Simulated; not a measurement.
# NNd, a composed functional: a self-consistent calculation at fixed positions

Program: an electronic-structure code (development build), plane waves with its own PAW datasets. The cell is a known structure type with other elements put in, at an estimated volume. It was generated, and needn't be a real material.

## Input

Lengths are in Å, energies in eV and positions fractional. Keys for the starting density, mixing and convergence are left out.

```yaml
crystal:
  lattice:
    - [0.0, 2.55422, 2.55422]
    - [2.55422, 0.0, 2.55422]
    - [2.55422, 2.55422, 0.0]
  atoms:
    - { symbol: "N", position: [0.0, 0.0, 0.0], spin: 0.0 }
    - { symbol: Nd, position: [0.5, 0.5, 0.5], spin: 3.0 }
kpoints:
  mp_grid: { grid: [4, 4, 4], shift: [0, 0, 0] }
magnetization:
  spin_polarized: true
scf:
  occupations: { method: fermi_dirac }
hamiltonian:
  pseudopotentials: { kind: paw }
  xc:
    exchange: pbe
    correlation: pbe
    exx: { coeff: 0.44, omega: 0.294 }
basis:
  ecutwfc: 420
```

## Result

The hybrid ran on the mesh above. Its free energy and density were then corrected to a 6×6×6 mesh, by adding the change that a PBE run showed between the two meshes.

- Free energy: -7723.2533 eV per cell, -3861.6267 eV per atom (its zero depends on the PAW datasets)
- Valence electrons: 19
- Spin: collinear
- Total spin moment of the cell: about 3.0 μB

Electrons near each atom are the smooth valence density's integral over a sphere (radii in Å: N 1.02, Nd 1.40). The spheres may overlap, only waves up to 11 Å⁻¹ are summed, and the values aren't ionic charges. The spin moments are the program's own, from other spheres that don't overlap.

| Atom | Electrons | Spin moment, μB |
|---|---|---|
| N 1 | 4.84 | -0.08 |
| Nd 2 | 11.49 | 2.95 |

Long-wave Fourier components of the smooth valence density, as its integral over the cell times exp(-iG·r), in electrons:

| h k l | d, Å | Re | Im |
|---|---|---|---|
| 0 0 1 | 2.949 | -2.87 | 0.00 |
| 0 1 0 | 2.949 | -2.87 | 0.00 |
| 1 0 0 | 2.949 | -2.87 | 0.00 |
| 1 1 1 | 2.949 | -2.87 | 0.00 |
| 0 1 1 | 2.554 | 8.27 | 0.00 |
| 1 0 1 | 2.554 | 8.27 | 0.00 |
| 1 1 0 | 2.554 | 8.27 | 0.00 |
| 0 1 -1 | 1.806 | 3.90 | 0.00 |
| 1 0 -1 | 1.806 | 3.90 | 0.00 |
| 1 1 2 | 1.806 | 3.90 | 0.00 |
| 1 2 1 | 1.806 | 3.90 | 0.00 |
| 1 -1 0 | 1.806 | 3.90 | 0.00 |
| 2 1 1 | 1.806 | 3.90 | 0.00 |
| 0 1 2 | 1.540 | -0.20 | 0.00 |

This state isn't known to be the ground state. An open f shell has many self-consistent states, and a run often ends in a higher one.
